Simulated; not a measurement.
# As2SmRu2, PBE: a self-consistent calculation at fixed positions

Program: an electronic-structure code (development build), plane waves with its own PAW datasets. The cell is a known structure type with other elements put in, then strained and with its atoms displaced. It was generated, and needn't be a real material.

## Input

Lengths are in Å, energies in eV and positions fractional. Keys for the starting density, mixing and convergence are left out.

```yaml
crystal:
  lattice:
    - [-0.031493, 4.103295, -0.050014]
    - [4.104849, -0.031493, 0.061595]
    - [1.951648, 2.104945, -5.71405]
  atoms:
    - { symbol: As, position: [0.35175, 0.326907, 0.285284] }
    - { symbol: As, position: [0.613185, 0.615625, 0.77173] }
    - { symbol: Sm, position: [0.009369, 0.050381, 0.988848] }
    - { symbol: Ru, position: [0.771137, 0.239156, 0.510516] }
    - { symbol: Ru, position: [0.276942, 0.738536, 0.4803] }
kpoints:
  mp_grid: { grid: [5, 5, 3], shift: [0.0, 0.5, 0.0] }
magnetization:
  spin_polarized: false
scf:
  occupations: { method: fermi_dirac }
  lower_state_search: "off"
hamiltonian:
  pseudopotentials: { kind: paw }
  xc: pbe
basis:
  ecutwfc: 420
```

## Result

- Free energy: -29712.5660 eV per cell, -5942.5132 eV per atom (its zero depends on the PAW datasets)
- Energy extrapolated to zero smearing: -29712.1271 eV per cell
- Valence electrons: 78
- k-points at the start of the run: 38
- Spin: not polarised

Electrons near each atom are the smooth valence density's integral over a sphere (radii in Å: As 1.40, Sm 1.40, Ru 1.40). The spheres may overlap, only waves up to 11 Å⁻¹ are summed, and the values aren't ionic charges.

| Atom | Electrons |
|---|---|
| As 1 | 14.68 |
| As 2 | 14.25 |
| Sm 3 | 13.67 |
| Ru 4 | 15.32 |
| Ru 5 | 15.32 |

Long-wave Fourier components of the smooth valence density, as its integral over the cell times exp(-iG·r), in electrons:

| h k l | d, Å | Re | Im |
|---|---|---|---|
| 0 0 1 | 5.717 | -15.6 | 0.32 |
| 0 1 0 | 3.899 | -3.91 | -5.94 |
| 1 0 1 | 3.891 | -7.33 | 1.45 |
| 1 0 0 | 3.832 | -5.41 | -2.27 |
| 0 1 1 | 3.826 | -4.98 | -2.45 |
| 1 -1 0 | 2.923 | 9.35 | 4.96 |
| 1 1 1 | 2.880 | 8.67 | 0.65 |
| 0 0 2 | 2.858 | 7.97 | 9.09 |
| 0 1 -1 | 2.834 | 20.5 | 2.36 |
| 1 0 2 | 2.826 | 25.1 | -3.15 |
| 1 0 -1 | 2.759 | 23.6 | 2.71 |
| 0 1 2 | 2.752 | 17.0 | -4.13 |
| 1 -1 1 | 2.643 | 21.5 | -0.23 |
| 1 1 0 | 2.576 | 20.6 | -4.86 |

This state isn't known to be the ground state.
